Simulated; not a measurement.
# Sr2H2Br2, HSE06: a self-consistent calculation at fixed positions

Program: an electronic-structure code (development build), plane waves with its own PAW datasets. The cell is strained, with displaced atoms. It was generated, and needn't be a real material.

## Input

Lengths are in Å, energies in eV and positions fractional. Keys for the starting density, mixing and convergence are left out.

```yaml
crystal:
  lattice:
    - [4.382031, -0.072089, 0.0178]
    - [-0.072089, 4.468616, 0.036516]
    - [0.030503, 0.062577, 7.290216]
  atoms:
    - { symbol: Sr, position: [0.925925, 0.42784, 0.147924] }
    - { symbol: Sr, position: [0.50524, 0.004364, 0.828984] }
    - { symbol: H, position: [0.965987, 2.7e-05, 0.999203] }
    - { symbol: H, position: [0.545065, 0.498457, 0.000456] }
    - { symbol: Br, position: [0.014693, 0.505886, 0.655979] }
    - { symbol: Br, position: [0.506488, 0.038751, 0.306698] }
kpoints:
  mp_grid: { grid: [3, 2, 2], shift: [0, 0, 0] }
magnetization:
  spin_polarized: false
scf:
  occupations: { method: fermi_dirac }
hamiltonian:
  pseudopotentials: { kind: paw }
  xc: hse06
basis:
  ecutwfc: 420
```

## Result

The hybrid ran on the mesh above. Its free energy and density were then corrected to a 4×4×3 mesh, by adding the change that a PBE run showed between the two meshes.

- Free energy: -12703.3505 eV per cell, -2117.2251 eV per atom (its zero depends on the PAW datasets)
- Valence electrons: 36
- k-points at the start of the run: 8
- Spin: not polarised

Electrons near each atom are the smooth valence density's integral over a sphere (radii in Å: Sr 1.40, H 0.66, Br 1.40). The spheres may overlap, only waves up to 11 Å⁻¹ are summed, and the values aren't ionic charges.

| Atom | Electrons |
|---|---|
| Sr 1 | 8.11 |
| Sr 2 | 7.95 |
| H 3 | 0.67 |
| H 4 | 0.69 |
| Br 5 | 6.10 |
| Br 6 | 6.16 |

Long-wave Fourier components of the smooth valence density, as the integral over the cell of the density times exp(-iG·r), in electrons:

| h k l | d, Å | Re | Im |
|---|---|---|---|
| 0 0 1 | 7.289 | 5.54 | -0.03 |
| 0 1 0 | 4.466 | 0.48 | -4.11 |
| 1 0 0 | 4.380 | -0.66 | 3.41 |
| 0 1 1 | 3.837 | -2.51 | 0.74 |
| 0 1 -1 | 3.780 | 3.52 | -3.49 |
| 1 0 1 | 3.769 | 1.93 | 0.30 |
| 1 0 -1 | 3.740 | -2.87 | 4.28 |
| 0 0 2 | 3.645 | -7.20 | -1.72 |
| 1 -1 0 | 3.180 | -14.5 | -0.56 |
| 1 1 0 | 3.077 | -11.8 | -2.28 |
| 1 -1 -1 | 2.921 | -0.09 | 0.08 |
| 1 -1 1 | 2.908 | -1.48 | -0.02 |
| 1 1 1 | 2.853 | -2.38 | -3.90 |
| 0 1 2 | 2.848 | -3.42 | 12.6 |

This state isn't known to be the ground state.
